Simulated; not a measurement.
# Si2Ni4, PBE with spin-orbit coupling: a self-consistent calculation at fixed positions

Program: an electronic-structure code (development build), plane waves with its own PAW datasets. The cell is strained, with displaced atoms. It was generated, and needn't be a real material.

## Input

Lengths are in Å, energies in eV and positions fractional. Keys for the starting density, mixing and convergence are left out.

```yaml
crystal:
  lattice:
    - [1.881124, 3.27796, -0.06347]
    - [-1.839407, 3.253875, -0.029639]
    - [-0.043638, -0.069339, 4.78382]
  atoms:
    - { symbol: Si, position: [0.344259, 0.329448, 0.731971] }
    - { symbol: Si, position: [0.634874, 0.74237, 0.279254] }
    - { symbol: Ni, position: [0.96588, 0.957682, 0.043954], spin: 2, spin_axis: [-0.00912, -0.01449, 0.99985] }
    - { symbol: Ni, position: [0.043645, 0.950761, 0.511295], spin: 2, spin_axis: [-0.00912, -0.01449, 0.99985] }
    - { symbol: Ni, position: [0.341715, 0.311437, 0.237917], spin: 2, spin_axis: [-0.00912, -0.01449, 0.99985] }
    - { symbol: Ni, position: [0.724432, 0.624505, 0.714921], spin: 2, spin_axis: [-0.00912, -0.01449, 0.99985] }
kpoints:
  mp_grid: { grid: [6, 6, 4], shift: [0.5, 0.5, 0.0] }
magnetization:
  noncollinear: true
  spin_orbit: true
scf:
  occupations: { method: fermi_dirac }
hamiltonian:
  pseudopotentials: { kind: paw_fr }
  xc: pbe
basis:
  ecutwfc: 420
```

## Result

- Free energy: -24631.4451 eV per cell, -4105.2409 eV per atom (its zero depends on the PAW datasets)
- Energy extrapolated to zero smearing: -24631.3996 eV per cell
- Valence electrons: 80
- k-points at the start of the run: 144
- Spin: spinor wavefunctions, with every site's spin moment under 0.01 μB

Electrons near each atom are the smooth valence density's integral over a sphere (radii in Å: Si 1.40, Ni 1.38). The spheres may overlap, only waves up to 11 Å⁻¹ are summed, and the values aren't ionic charges.

| Atom | Electrons |
|---|---|
| Si 1 | 4.45 |
| Si 2 | 5.23 |
| Ni 3 | 18.51 |
| Ni 4 | 18.71 |
| Ni 5 | 18.95 |
| Ni 6 | 18.84 |

Long-wave Fourier components of the smooth valence density, as its integral over the cell times exp(-iG·r), in electrons:

| h k l | d, Å | Re | Im |
|---|---|---|---|
| 0 0 1 | 4.782 | -3.58 | -3.56 |
| 1 1 0 | 3.265 | 8.71 | 7.46 |
| 1 0 0 | 3.250 | 15.8 | 1.18 |
| 0 1 0 | 3.215 | 11.1 | 5.07 |
| 1 1 -1 | 2.733 | -22.0 | 10.5 |
| 1 0 -1 | 2.726 | 20.9 | -0.09 |
| 0 1 1 | 2.670 | -17.3 | -10.7 |
| 0 1 -1 | 2.666 | 20.1 | 3.38 |
| 1 1 1 | 2.661 | 20.5 | 6.45 |
| 1 0 1 | 2.651 | -21.1 | 5.03 |
| 0 0 2 | 2.391 | -1.52 | -14.9 |
| 1 1 -2 | 1.956 | 28.9 | 6.36 |
| 1 0 -2 | 1.954 | 21.5 | 3.64 |
| 0 1 2 | 1.920 | 31.4 | 5.33 |

This state isn't known to be the ground state.
